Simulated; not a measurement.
# O6Pb2TeMgCo, PBE: a self-consistent calculation at fixed positions

Program: an electronic-structure code (development build), plane waves with its own PAW datasets. The cell is a crystal's, with a point defect. It was generated, and needn't be a real material.

## Input

Lengths are in Å, energies in eV and positions fractional. Keys for the starting density, mixing and convergence are left out.

```yaml
crystal:
  lattice:
    - [-0.168332, 4.131821, 4.116665]
    - [4.005558, -0.121613, 4.069946]
    - [3.979839, 4.059384, -0.095894]
  atoms:
    - { symbol: O, position: [0.759266, 0.232686, 0.288707], spin: 0.6 }
    - { symbol: O, position: [0.298854, 0.705274, 0.249468], spin: 0.6 }
    - { symbol: O, position: [0.255256, 0.738318, 0.784779], spin: 0.6 }
    - { symbol: O, position: [0.728632, 0.27263, 0.747869], spin: 0.6 }
    - { symbol: O, position: [0.260607, 0.238608, 0.766279], spin: 0.6 }
    - { symbol: O, position: [0.712114, 0.75681, 0.245165], spin: 0.6 }
    - { symbol: Pb, position: [0.252136, 0.212246, 0.270027], spin: 0.6 }
    - { symbol: Pb, position: [0.778408, 0.720884, 0.750242], spin: 0.6 }
    - { symbol: Te, position: [0.518796, 0.521107, 0.489525], spin: 0.6 }
    - { symbol: Mg, position: [0.981272, 0.039921, 0.004187], spin: 0.6 }
    - { symbol: Co, position: [0.86989, 0.123155, 0.540152], spin: 1.0 }
kpoints:
  mp_grid: { grid: [4, 4, 4], shift: [0.0, 0.0, 0.0] }
magnetization:
  spin_polarized: true
scf:
  occupations: { method: fermi_dirac }
  lower_state_search: "off"
hamiltonian:
  pseudopotentials: { kind: paw }
  xc: pbe
basis:
  ecutwfc: 420
```

## Result

- Free energy: -41235.0403 eV per cell, -3748.6400 eV per atom (its zero depends on the PAW datasets)
- Valence electrons: 107
- Spin: collinear
- Total spin moment of the cell: about 0.6 μB

Electrons near each atom are the smooth valence density's integral over a sphere (radii in Å: O 0.95, Pb 1.40, Te 1.40, Mg 1.40, Co 1.39). The spheres may overlap, only waves up to 11 Å⁻¹ are summed, and the values aren't ionic charges. The spin moments are the program's own, from other spheres that don't overlap.

| Atom | Electrons | Spin moment, μB |
|---|---|---|
| O 1 | 5.99 | 0.04 |
| O 2 | 5.66 | 0.01 |
| O 3 | 5.58 | 0.01 |
| O 4 | 6.16 | 0.03 |
| O 5 | 5.58 | 0.01 |
| O 6 | 5.79 | 0.00 |
| Pb 7 | 12.11 | 0.00 |
| Pb 8 | 12.04 | 0.00 |
| Te 9 | 15.25 | 0.00 |
| Mg 10 | 9.51 | 0.00 |
| Co 11 | 20.58 | 0.29 |

Long-wave Fourier components of the smooth valence density, as its integral over the cell times exp(-iG·r), in electrons:

| h k l | d, Å | Re | Im |
|---|---|---|---|
| 1 0 0 | 4.873 | 4.11 | 13.0 |
| 0 1 0 | 4.799 | 5.67 | -10.9 |
| 0 0 1 | 4.759 | -19.0 | 2.87 |
| 1 1 1 | 4.613 | -21.1 | 3.76 |
| 1 0 1 | 4.153 | -1.81 | -5.99 |
| 1 1 0 | 4.139 | 24.6 | -6.20 |
| 0 1 1 | 4.072 | 2.70 | 8.51 |
| 1 -1 0 | 2.979 | 21.4 | 13.9 |
| 1 0 -1 | 2.955 | 15.2 | -15.7 |
| 0 1 -1 | 2.951 | 9.77 | 8.61 |
| 2 1 1 | 2.913 | 11.3 | -13.2 |
| 1 2 1 | 2.853 | 12.6 | 8.98 |
| 1 1 2 | 2.841 | 32.7 | -4.30 |
| 1 -1 1 | 2.533 | 1.38 | -10.1 |

This state isn't known to be the ground state.
